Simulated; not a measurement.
# As2Ag2Ho, r2SCAN +U with spin-orbit coupling: a self-consistent calculation at fixed positions

Program: an electronic-structure code (development build), plane waves with its own PAW datasets. The cell is a known structure type with other elements put in, then strained and with its atoms displaced. It was generated, and needn't be a real material.

## Input

Lengths are in Å, energies in eV and positions fractional. Keys for the starting density, mixing and convergence are left out.

```yaml
crystal:
  lattice:
    - [-0.004973, 4.261526, 0.005612]
    - [4.261314, -0.004973, 0.010473]
    - [2.114661, 2.121038, -5.510324]
  atoms:
    - { symbol: As, position: [0.371375, 0.376451, 0.255177] }
    - { symbol: As, position: [0.633989, 0.623517, 0.761078] }
    - { symbol: Ag, position: [0.746908, 0.23865, 0.513452] }
    - { symbol: Ag, position: [0.250121, 0.731287, 0.510876] }
    - { symbol: Ho, position: [0.982425, 0.980796, 0.999343] }
kpoints:
  mp_grid: { grid: [5, 5, 3], shift: [0.0, 0.5, 0.0] }
magnetization:
  noncollinear: true
  spin_orbit: true
scf:
  occupations: { method: methfessel_paxton, width: 0.0247 }
hamiltonian:
  pseudopotentials: { kind: paw_fr }
  xc: r2scan
  hubbard:
    projectors: all-electron-ortho-atomic
    sites: [{ species: Ag, l: d, u: 6.28, j: 0.32 }]
basis:
  ecutwfc: 500
```

## Result

- Free energy: -36223.4145 eV per cell, -7244.6829 eV per atom (its zero depends on the PAW datasets)
- Energy extrapolated to zero smearing: -36223.4147 eV per cell
- Valence electrons: 89
- k-points at the start of the run: 38
- Spin: spinor wavefunctions, with every site's spin moment under 0.01 μB

Electrons near each atom are the smooth valence density's integral over a sphere (radii in Å: As 1.40, Ag 1.40, Ho 1.40). The spheres may overlap, only waves up to 11 Å⁻¹ are summed, and the values aren't ionic charges.

| Atom | Electrons |
|---|---|
| As 1 | 14.25 |
| As 2 | 14.29 |
| Ag 3 | 18.39 |
| Ag 4 | 18.39 |
| Ho 5 | 18.79 |

Eigenvalues of the Hubbard occupation matrices (spin and orbital together):

- Ag 3 4d: 0.97 0.97 0.98 0.98 0.98 0.98 0.99 0.99 0.99 0.99
- Ag 4 4d: 0.97 0.97 0.98 0.98 0.98 0.98 0.99 0.99 0.99 0.99

Long-wave Fourier components of the smooth valence density, as its integral over the cell times exp(-iG·r), in electrons:

| h k l | d, Å | Re | Im |
|---|---|---|---|
| 0 0 1 | 5.518 | -14.9 | 2.59 |
| 0 1 0 | 3.982 | -1.76 | 1.85 |
| 1 0 0 | 3.979 | -0.54 | 2.03 |
| 1 0 1 | 3.972 | -1.77 | 3.03 |
| 0 1 1 | 3.969 | -0.14 | 2.86 |
| 1 -1 0 | 3.017 | 8.38 | 1.69 |
| 1 1 1 | 3.010 | 7.84 | 1.11 |
| 0 1 -1 | 2.792 | 26.3 | 2.24 |
| 1 0 -1 | 2.788 | 27.1 | 1.88 |
| 1 0 2 | 2.781 | 25.2 | 0.05 |
| 0 1 2 | 2.778 | 24.8 | 0.39 |
| 0 0 2 | 2.759 | 17.2 | -1.56 |
| 1 -1 1 | 2.649 | 36.3 | -3.85 |
| 1 1 0 | 2.648 | 34.4 | 5.23 |

A later search on this cell and these settings reached a state 753 meV per atom lower, so the state above isn't the ground state. An open f shell has many self-consistent states, and a run often ends in a higher one.
